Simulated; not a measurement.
# InNHo3, PBE: a self-consistent calculation at fixed positions

Program: an electronic-structure code (development build), plane waves with its own PAW datasets. The cell matches entry 1533899 of the Crystallography Open Database, at 1.003 times its volume per atom.

## Input

Lengths are in Å, energies in eV and positions fractional. Keys for the starting density, mixing and convergence are left out.

```yaml
crystal:
  lattice:
    - [4.765433, 0.0, 0.0]
    - [0.0, 4.765433, 0.0]
    - [0.0, 0.0, 4.765433]
  atoms:
    - { symbol: In, position: [0.0, 0.0, 0.0] }
    - { symbol: "N", position: [0.5, 0.5, 0.5] }
    - { symbol: Ho, position: [0.5, 0.5, 0.0] }
    - { symbol: Ho, position: [0.0, 0.5, 0.5] }
    - { symbol: Ho, position: [0.5, 0.0, 0.5] }
kpoints:
  mp_grid: { grid: [4, 4, 4], shift: [0.0, 0.0, 0.0] }
magnetization:
  spin_polarized: false
scf:
  occupations: { method: fermi_dirac }
  lower_state_search: "off"
hamiltonian:
  pseudopotentials: { kind: paw }
  xc: pbe
basis:
  ecutwfc: 420
```

## Result

- Free energy: -39937.1620 eV per cell, -7987.4324 eV per atom (its zero depends on the PAW datasets)
- Energy extrapolated to zero smearing: -39936.2039 eV per cell
- Valence electrons: 81
- k-points at the start of the run: 10
- Spin: not polarised

Electrons near each atom are the smooth valence density's integral over a sphere (radii in Å: In 1.40, N 1.02, Ho 1.40). The spheres may overlap, only waves up to 11 Å⁻¹ are summed, and the values aren't ionic charges.

| Atom | Electrons |
|---|---|
| In 1 | 11.58 |
| N 2 | 4.87 |
| Ho 3 | 19.06 |
| Ho 4 | 19.06 |
| Ho 5 | 19.06 |

Long-wave Fourier components of the smooth valence density, as its integral over the cell times exp(-iG·r), in electrons:

| h k l | d, Å | Re | Im |
|---|---|---|---|
| 0 0 1 | 4.765 | -11.3 | 0.00 |
| 0 1 0 | 4.765 | -11.3 | 0.00 |
| 1 0 0 | 4.765 | -11.3 | 0.00 |
| 0 1 1 | 3.370 | -2.43 | 0.00 |
| 0 1 -1 | 3.370 | -2.43 | 0.00 |
| 1 0 1 | 3.370 | -2.43 | 0.00 |
| 1 0 -1 | 3.370 | -2.43 | 0.00 |
| 1 1 0 | 3.370 | -2.43 | 0.00 |
| 1 -1 0 | 3.370 | -2.43 | 0.00 |
| 1 1 1 | 2.751 | 42.0 | 0.00 |
| 1 1 -1 | 2.751 | 42.0 | 0.00 |
| 1 -1 1 | 2.751 | 42.0 | 0.00 |
| 1 -1 -1 | 2.751 | 42.0 | 0.00 |
| 0 0 2 | 2.383 | 42.7 | 0.00 |

This state isn't known to be the ground state.
